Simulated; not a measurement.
# As4S8Na4, r2SCAN: a self-consistent calculation at fixed positions

Program: an electronic-structure code (development build), plane waves with its own PAW datasets. The cell is strained, with displaced atoms. It was generated, and needn't be a real material.

## Input

Lengths are in Å, energies in eV and positions fractional. Keys for the starting density, mixing and convergence are left out.

```yaml
crystal:
  lattice:
    - [5.882963, -0.006831, -0.02369]
    - [-0.013162, 11.325481, -0.101345]
    - [-0.310788, -0.049675, 5.593521]
  atoms:
    - { symbol: As, position: [0.463983, 0.140335, 0.784875] }
    - { symbol: As, position: [0.541104, 0.640477, 0.710304] }
    - { symbol: As, position: [0.533255, 0.861008, 0.220823] }
    - { symbol: As, position: [0.460908, 0.361731, 0.286145] }
    - { symbol: S, position: [0.533413, 0.163809, 0.378616] }
    - { symbol: S, position: [0.48793, 0.665222, 0.124676] }
    - { symbol: S, position: [0.461561, 0.840452, 0.625032] }
    - { symbol: S, position: [0.524714, 0.339917, 0.872185] }
    - { symbol: Na, position: [0.019853, 0.126732, 0.281293] }
    - { symbol: Na, position: [0.998688, 0.626497, 0.234207] }
    - { symbol: Na, position: [0.981811, 0.880442, 0.739364] }
    - { symbol: Na, position: [0.016413, 0.373221, 0.782223] }
    - { symbol: S, position: [0.084396, 0.380059, 0.276382] }
    - { symbol: S, position: [0.905121, 0.874831, 0.217075] }
    - { symbol: S, position: [0.902414, 0.626168, 0.736621] }
    - { symbol: S, position: [0.096243, 0.128185, 0.770391] }
kpoints:
  mp_grid: { grid: [3, 2, 3], shift: [0.0, 0.5, 0.5] }
magnetization:
  spin_polarized: false
scf:
  occupations: { method: fermi_dirac }
  lower_state_search: "off"
hamiltonian:
  pseudopotentials: { kind: paw }
  xc: r2scan
basis:
  ecutwfc: 500
```

## Result

- Free energy: -32670.6324 eV per cell, -2041.9145 eV per atom (its zero depends on the PAW datasets)
- Energy extrapolated to zero smearing: -32670.6323 eV per cell
- Valence electrons: 144
- k-points at the start of the run: 9
- Spin: not polarised

Electrons near each atom are the smooth valence density's integral over a sphere (radii in Å: As 1.40, S 1.32, Na 1.40). The spheres may overlap, only waves up to 11 Å⁻¹ are summed, and the values aren't ionic charges.

| Atom | Electrons |
|---|---|
| As 1 | 14.11 |
| As 2 | 14.11 |
| As 3 | 14.12 |
| As 4 | 14.01 |
| S 5 | 5.33 |
| S 6 | 5.36 |
| S 7 | 5.32 |
| S 8 | 5.32 |
| Na 9 | 8.25 |
| Na 10 | 8.25 |
| Na 11 | 8.25 |
| Na 12 | 8.26 |
| S 13 | 5.37 |
| S 14 | 5.40 |
| S 15 | 5.44 |
| S 16 | 5.43 |

Long-wave Fourier components of the smooth valence density, as the integral over the cell of the density times exp(-iG·r), in electrons:

| h k l | d, Å | Re | Im |
|---|---|---|---|
| 0 1 0 | 11.324 | 0.11 | -0.13 |
| 1 0 0 | 5.873 | -21.6 | -0.36 |
| 0 2 0 | 5.662 | -17.9 | 0.36 |
| 0 0 1 | 5.592 | -0.35 | 0.07 |
| 1 -1 0 | 5.220 | 15.6 | 0.24 |
| 1 1 0 | 5.206 | -15.8 | -0.52 |
| 0 1 -1 | 5.050 | -1.41 | -0.24 |
| 0 1 1 | 4.978 | -0.07 | 0.80 |
| 1 0 -1 | 4.176 | 2.25 | 0.38 |
| 1 -2 0 | 4.083 | 14.6 | 0.04 |
| 1 2 0 | 4.069 | 15.3 | -0.26 |
| 0 2 -1 | 4.015 | -21.1 | 1.61 |
| 0 2 1 | 3.943 | 20.8 | 1.49 |
| 1 0 1 | 3.934 | 0.36 | 0.35 |

This state isn't known to be the ground state.
